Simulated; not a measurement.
# GeHoAu, a composed functional: a self-consistent calculation at fixed positions

Program: an electronic-structure code (development build), plane waves with its own PAW datasets. The cell is a known structure type with other elements put in, then strained and with its atoms displaced. It was generated, and needn't be a real material.

## Input

Lengths are in Å, energies in eV and positions fractional. Keys for the starting density, mixing and convergence are left out.

```yaml
crystal:
  lattice:
    - [0.01147, 3.209281, 3.209481]
    - [3.196746, 0.002387, 3.218564]
    - [3.207692, 3.22931, -0.008559]
  atoms:
    - { symbol: Ge, position: [0.999214, 0.008739, 0.985861] }
    - { symbol: Ho, position: [0.500345, 0.499127, 0.499295] }
    - { symbol: Au, position: [0.256877, 0.263918, 0.242725] }
kpoints:
  mp_grid: { grid: [5, 5, 5], shift: [0.5, 0.5, 0.0] }
magnetization:
  spin_polarized: false
scf:
  occupations: { method: gaussian, width: 0.0482 }
  lower_state_search: "off"
hamiltonian:
  pseudopotentials: { kind: paw }
  xc: { exchange: { b88: 0.4, rpw86: 0.6 }, correlation: pbe }
basis:
  ecutwfc: 420
```

## Result

- Free energy: -28902.1538 eV per cell, -9634.0513 eV per atom (its zero depends on the PAW datasets)
- Energy extrapolated to zero smearing: -28902.1267 eV per cell
- Valence electrons: 54
- k-points at the start of the run: 63
- Spin: not polarised

Electrons near each atom are the smooth valence density's integral over a sphere (radii in Å: Ge 1.40, Ho 1.40, Au 1.40). The spheres may overlap, only waves up to 11 Å⁻¹ are summed, and the values aren't ionic charges.

| Atom | Electrons |
|---|---|
| Ge 1 | 12.87 |
| Ho 2 | 19.10 |
| Au 3 | 18.08 |

Long-wave Fourier components of the smooth valence density, as its integral over the cell times exp(-iG·r), in electrons:

| h k l | d, Å | Re | Im |
|---|---|---|---|
| 0 0 1 | 3.723 | -4.03 | -12.8 |
| 1 1 1 | 3.710 | -3.44 | 14.0 |
| 0 1 0 | 3.706 | -5.82 | -14.3 |
| 1 0 0 | 3.692 | -5.19 | -13.6 |
| 1 1 0 | 3.218 | 12.0 | 1.16 |
| 1 0 1 | 3.218 | 11.8 | 0.94 |
| 0 1 1 | 3.196 | 11.8 | 1.00 |
| 0 1 -1 | 2.282 | 27.3 | -2.28 |
| 1 1 2 | 2.276 | 27.3 | 0.81 |
| 2 1 1 | 2.269 | 27.2 | -0.68 |
| 1 2 1 | 2.268 | 27.1 | -1.45 |
| 1 0 -1 | 2.268 | 27.2 | -1.50 |
| 1 -1 0 | 2.260 | 27.2 | 0.77 |
| 1 0 2 | 1.946 | -2.42 | 7.83 |

This state isn't known to be the ground state.
